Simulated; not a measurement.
# C5NH4F, r2SCAN: a self-consistent calculation at fixed positions

Program: an electronic-structure code (development build), plane waves with its own PAW datasets. The system is an isolated atom, molecule or cluster in a periodic box.

## Input

Lengths are in Å, energies in eV and positions fractional. Keys for the starting density, mixing and convergence are left out.

```yaml
crystal:
  lattice:
    - [14.030775, 0.0, 0.0]
    - [0.0, 15.387455, 0.0]
    - [0.0, 0.0, 14.631313]
  atoms:
    - { symbol: C, position: [0.445674133, 0.492257577, 0.557178436] }
    - { symbol: C, position: [0.498398714, 0.421454694, 0.52080987] }
    - { symbol: C, position: [0.549652664, 0.432206395, 0.436875526] }
    - { symbol: "N", position: [0.538732648, 0.507669693, 0.393781541] }
    - { symbol: C, position: [0.490187279, 0.578094581, 0.427616495] }
    - { symbol: C, position: [0.438879535, 0.569429779, 0.508885396] }
    - { symbol: H, position: [0.408189837, 0.486433089, 0.616973575] }
    - { symbol: H, position: [0.495835284, 0.367275361, 0.561348706] }
    - { symbol: F, position: [0.600579496, 0.364204425, 0.406334442] }
    - { symbol: H, position: [0.4868908, 0.635795575, 0.383026425] }
    - { symbol: H, position: [0.399420504, 0.622239128, 0.530194838] }
kpoints:
  mp_grid: { grid: [1, 1, 1], shift: [0.0, 0.0, 0.0] }
magnetization:
  spin_polarized: false
scf:
  occupations: { method: gaussian, width: 0.0149 }
  lower_state_search: "off"
hamiltonian:
  pseudopotentials: { kind: paw }
  xc: r2scan
basis:
  ecutwfc: 500
```

## Result

- Free energy: -2514.8975 eV per cell, -228.6270 eV per atom (its zero depends on the PAW datasets)
- Energy extrapolated to zero smearing: -2514.8975 eV per cell
- Valence electrons: 36
- k-points at the start of the run: 1
- Spin: not polarised

Electrons near each atom are the smooth valence density's integral over a sphere (radii in Å: C 1.06, N 1.02, H 0.66, F 0.96). The spheres may overlap, only waves up to 11 Å⁻¹ are summed, and the values aren't ionic charges.

| Atom | Electrons |
|---|---|
| C 1 | 4.72 |
| C 2 | 4.67 |
| C 3 | 5.12 |
| N 4 | 5.46 |
| C 5 | 4.71 |
| C 6 | 4.78 |
| H 7 | 0.96 |
| H 8 | 0.96 |
| F 9 | 6.85 |
| H 10 | 0.86 |
| H 11 | 0.95 |

Long-wave Fourier components of the smooth valence density, as its integral over the cell times exp(-iG·r), in electrons:

| h k l | d, Å | Re | Im |
|---|---|---|---|
| 0 1 0 | 15.387 | -30.4 | -4.59 |
| 0 0 1 | 14.631 | -31.4 | -7.60 |
| 1 0 0 | 14.031 | -32.6 | 2.35 |
| 0 1 1 | 10.603 | 24.9 | 9.74 |
| 0 1 -1 | 10.603 | 28.3 | -2.02 |
| 1 1 0 | 10.368 | 32.2 | 2.50 |
| 1 -1 0 | 10.368 | 23.3 | -4.84 |
| 1 0 1 | 10.127 | 32.8 | 5.23 |
| 1 0 -1 | 10.127 | 24.3 | -8.29 |
| 1 1 1 | 8.459 | -30.4 | -9.71 |
| 1 1 -1 | 8.459 | -25.9 | 4.66 |
| 1 -1 1 | 8.459 | -24.9 | 0.29 |
| 1 -1 -1 | 8.459 | -15.9 | 7.19 |
| 0 2 0 | 7.694 | 17.1 | 5.73 |

This state isn't known to be the ground state.
